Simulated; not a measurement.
# Be4Ge2N4, r2SCAN: a self-consistent calculation at fixed positions

Program: an electronic-structure code (development build), plane waves with its own PAW datasets. The cell is a known structure type with other elements put in, at an estimated volume. It was generated, and needn't be a real material.

## Input

Lengths are in Å, energies in eV and positions fractional. Keys for the starting density, mixing and convergence are left out.

```yaml
crystal:
  lattice:
    - [-2.586442, 2.586442, 3.47443]
    - [2.586442, -2.586442, 3.47443]
    - [2.586442, 2.586442, -3.47443]
  atoms:
    - { symbol: Be, position: [0.872, 0.372, 0.244] }
    - { symbol: Be, position: [0.372, 0.128, 0.5] }
    - { symbol: Be, position: [0.128, 0.628, 0.756] }
    - { symbol: Be, position: [0.628, 0.872, 0.5] }
    - { symbol: Ge, position: [0.25, 0.25, 0.0] }
    - { symbol: Ge, position: [0.75, 0.75, 0.0] }
    - { symbol: "N", position: [0.333, 0.833, 0.166] }
    - { symbol: "N", position: [0.833, 0.667, 0.5] }
    - { symbol: "N", position: [0.667, 0.167, 0.834] }
    - { symbol: "N", position: [0.167, 0.333, 0.5] }
kpoints:
  mp_grid: { grid: [4, 4, 5], shift: [0.0, 0.0, 0.0] }
magnetization:
  spin_polarized: false
scf:
  occupations: { method: fermi_dirac }
  lower_state_search: "off"
hamiltonian:
  pseudopotentials: { kind: paw }
  xc: r2scan
basis:
  ecutwfc: 500
```

## Result

- Free energy: -10519.2066 eV per cell, -1051.9207 eV per atom (its zero depends on the PAW datasets)
- Energy extrapolated to zero smearing: -10519.2052 eV per cell
- Valence electrons: 56
- k-points at the start of the run: 27
- Spin: not polarised

Electrons near each atom are the smooth valence density's integral over a sphere (radii in Å: Be 1.31, Ge 1.40, N 1.02). The spheres may overlap, only waves up to 11 Å⁻¹ are summed, and the values aren't ionic charges.

| Atom | Electrons |
|---|---|
| Be 1 | 5.06 |
| Be 2 | 5.06 |
| Be 3 | 5.06 |
| Be 4 | 5.06 |
| Ge 5 | 12.52 |
| Ge 6 | 12.52 |
| N 7 | 5.23 |
| N 8 | 5.23 |
| N 9 | 5.23 |
| N 10 | 5.23 |

Long-wave Fourier components of the smooth valence density, as its integral over the cell times exp(-iG·r), in electrons:

| h k l | d, Å | Re | Im |
|---|---|---|---|
| 0 0 1 | 3.658 | 15.5 | 0.00 |
| 1 -1 0 | 3.658 | 15.5 | 0.00 |
| 1 1 -1 | 3.474 | -1.55 | 0.00 |
| 1 -1 1 | 2.586 | 11.2 | 0.00 |
| 1 -1 -1 | 2.586 | 11.2 | 0.00 |
| 0 2 -1 | 2.519 | -21.1 | 0.00 |
| 1 1 0 | 2.519 | -21.1 | 0.00 |
| 1 1 -2 | 2.519 | -21.1 | 0.00 |
| 2 0 -1 | 2.519 | -21.1 | 0.00 |
| 0 1 1 | 2.195 | 6.95 | 0.00 |
| 0 1 -2 | 2.195 | -6.95 | 0.00 |
| 1 0 1 | 2.195 | -6.95 | 0.00 |
| 1 0 -2 | 2.195 | 6.95 | 0.00 |
| 1 -2 0 | 2.195 | -6.95 | 0.00 |

This state isn't known to be the ground state.
